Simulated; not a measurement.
# Si2As2Pb2, PBE: a self-consistent calculation at fixed positions

Program: an electronic-structure code (development build), plane waves with its own PAW datasets. The cell is a known structure type with other elements put in, at an estimated volume. It was generated, and needn't be a real material.

## Input

Lengths are in Å, energies in eV and positions fractional. Keys for the starting density, mixing and convergence are left out.

```yaml
crystal:
  lattice:
    - [3.774022, 0.0, 0.0]
    - [0.0, 3.774022, 0.0]
    - [0.0, 0.0, 8.474561]
  atoms:
    - { symbol: Si, position: [0.0, 0.0, 0.0] }
    - { symbol: Si, position: [0.5, 0.5, 0.0] }
    - { symbol: As, position: [0.5, 0.0, 0.609] }
    - { symbol: As, position: [0.0, 0.5, 0.391] }
    - { symbol: Pb, position: [0.5, 0.0, 0.256] }
    - { symbol: Pb, position: [0.0, 0.5, 0.744] }
kpoints:
  mp_grid: { grid: [5, 5, 2], shift: [0.5, 0.5, 0.0] }
magnetization:
  spin_polarized: false
scf:
  occupations: { method: fermi_dirac }
  lower_state_search: "off"
hamiltonian:
  pseudopotentials: { kind: paw }
  xc: pbe
basis:
  ecutwfc: 420
```

## Result

- Free energy: -34792.9413 eV per cell, -5798.8235 eV per atom (its zero depends on the PAW datasets)
- Energy extrapolated to zero smearing: -34792.8729 eV per cell
- Valence electrons: 66
- k-points at the start of the run: 12
- Spin: not polarised

Electrons near each atom are the smooth valence density's integral over a sphere (radii in Å: Si 1.40, As 1.40, Pb 1.40). The spheres may overlap, only waves up to 11 Å⁻¹ are summed, and the values aren't ionic charges.

| Atom | Electrons |
|---|---|
| Si 1 | 3.26 |
| Si 2 | 3.26 |
| As 3 | 13.90 |
| As 4 | 13.90 |
| Pb 5 | 12.15 |
| Pb 6 | 12.15 |

Long-wave Fourier components of the smooth valence density, as its integral over the cell times exp(-iG·r), in electrons:

| h k l | d, Å | Re | Im |
|---|---|---|---|
| 0 0 1 | 8.475 | -16.0 | 0.00 |
| 0 0 2 | 4.237 | -10.7 | 0.00 |
| 0 1 1 | 3.448 | 0.00 | -3.22 |
| 0 1 -1 | 3.448 | 0.00 | 3.22 |
| 1 0 1 | 3.448 | 0.00 | 3.22 |
| 1 0 -1 | 3.448 | 0.00 | -3.22 |
| 0 0 3 | 2.825 | 12.3 | 0.00 |
| 0 1 2 | 2.818 | 0.00 | -17.8 |
| 0 1 -2 | 2.818 | 0.00 | 17.8 |
| 1 0 2 | 2.818 | 0.00 | 17.8 |
| 1 0 -2 | 2.818 | 0.00 | -17.8 |
| 1 1 0 | 2.669 | -30.1 | 0.00 |
| 1 -1 0 | 2.669 | -30.1 | 0.00 |
| 1 1 1 | 2.545 | 15.2 | 0.00 |

This state isn't known to be the ground state.
